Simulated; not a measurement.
# Pb2Bi4O8S, PBE: a self-consistent calculation at fixed positions

Program: an electronic-structure code (development build), plane waves with its own PAW datasets. The cell is a crystal's, with a point defect. It was generated, and needn't be a real material.

## Input

Lengths are in Å, energies in eV and positions fractional. Keys for the starting density, mixing and convergence are left out.

```yaml
crystal:
  lattice:
    - [2.89, -0.072392, 4.990263]
    - [-0.008642, 9.827259, -0.132291]
    - [-2.684238, -0.06701, 5.110474]
  atoms:
    - { symbol: Pb, position: [0.946811, 0.745052, 0.023288] }
    - { symbol: Pb, position: [0.072054, 0.259548, 0.922261] }
    - { symbol: Bi, position: [0.657929, 0.949661, 0.659673] }
    - { symbol: Bi, position: [0.346649, 0.057505, 0.312921] }
    - { symbol: Bi, position: [0.320403, 0.451144, 0.307787] }
    - { symbol: Bi, position: [0.677589, 0.570125, 0.619705] }
    - { symbol: O, position: [0.616956, 0.945038, 0.002507] }
    - { symbol: O, position: [0.562362, 0.55644, 0.023965] }
    - { symbol: O, position: [0.989089, 0.007873, 0.375771] }
    - { symbol: O, position: [0.007675, 0.503282, 0.365596] }
    - { symbol: O, position: [0.406119, 0.049434, 0.623535] }
    - { symbol: O, position: [0.347865, 0.431878, 0.634528] }
    - { symbol: O, position: [0.389598, 0.240833, 0.150879] }
    - { symbol: O, position: [0.629109, 0.744006, 0.541066] }
    - { symbol: S, position: [0.710879, 0.231852, 0.696075] }
kpoints:
  mp_grid: { grid: [4, 2, 4], shift: [0.0, 0.5, 0.0] }
magnetization:
  spin_polarized: false
scf:
  occupations: { method: fermi_dirac }
  lower_state_search: "off"
hamiltonian:
  pseudopotentials: { kind: paw }
  xc: pbe
basis:
  ecutwfc: 420
```

## Result

- Free energy: -78817.2406 eV per cell, -5254.4827 eV per atom (its zero depends on the PAW datasets)
- Energy extrapolated to zero smearing: -78817.1405 eV per cell
- Valence electrons: 142
- k-points at the start of the run: 16
- Spin: not polarised

Electrons near each atom are the smooth valence density's integral over a sphere (radii in Å: Pb 1.40, Bi 1.40, O 0.95, S 1.32). The spheres may overlap, only waves up to 11 Å⁻¹ are summed, and the values aren't ionic charges.

| Atom | Electrons |
|---|---|
| Pb 1 | 11.80 |
| Pb 2 | 11.84 |
| Bi 3 | 13.96 |
| Bi 4 | 13.51 |
| Bi 5 | 14.10 |
| Bi 6 | 13.78 |
| O 7 | 5.85 |
| O 8 | 5.86 |
| O 9 | 5.92 |
| O 10 | 6.13 |
| O 11 | 5.84 |
| O 12 | 5.69 |
| O 13 | 5.67 |
| O 14 | 5.81 |
| S 15 | 5.20 |

Long-wave Fourier components of the smooth valence density, as its integral over the cell times exp(-iG·r), in electrons:

| h k l | d, Å | Re | Im |
|---|---|---|---|
| 0 1 0 | 9.825 | 0.24 | -4.90 |
| 1 0 1 | 5.050 | -12.6 | -8.96 |
| 0 2 0 | 4.912 | 24.7 | -4.31 |
| 0 0 1 | 4.884 | -10.5 | 0.09 |
| 1 0 0 | 4.879 | -17.7 | 2.24 |
| 1 -1 1 | 4.542 | -13.3 | -5.92 |
| 1 1 1 | 4.442 | 12.3 | 6.15 |
| 1 -1 0 | 4.395 | 24.1 | 3.30 |
| 0 1 -1 | 4.394 | 5.11 | -4.71 |
| 0 1 1 | 4.353 | -4.79 | 1.12 |
| 1 1 0 | 4.344 | -32.1 | 5.14 |
| 1 -2 1 | 3.570 | -28.1 | -3.89 |
| 1 -2 0 | 3.487 | -26.4 | -7.24 |
| 0 2 -1 | 3.484 | -28.1 | 11.9 |

This state isn't known to be the ground state.
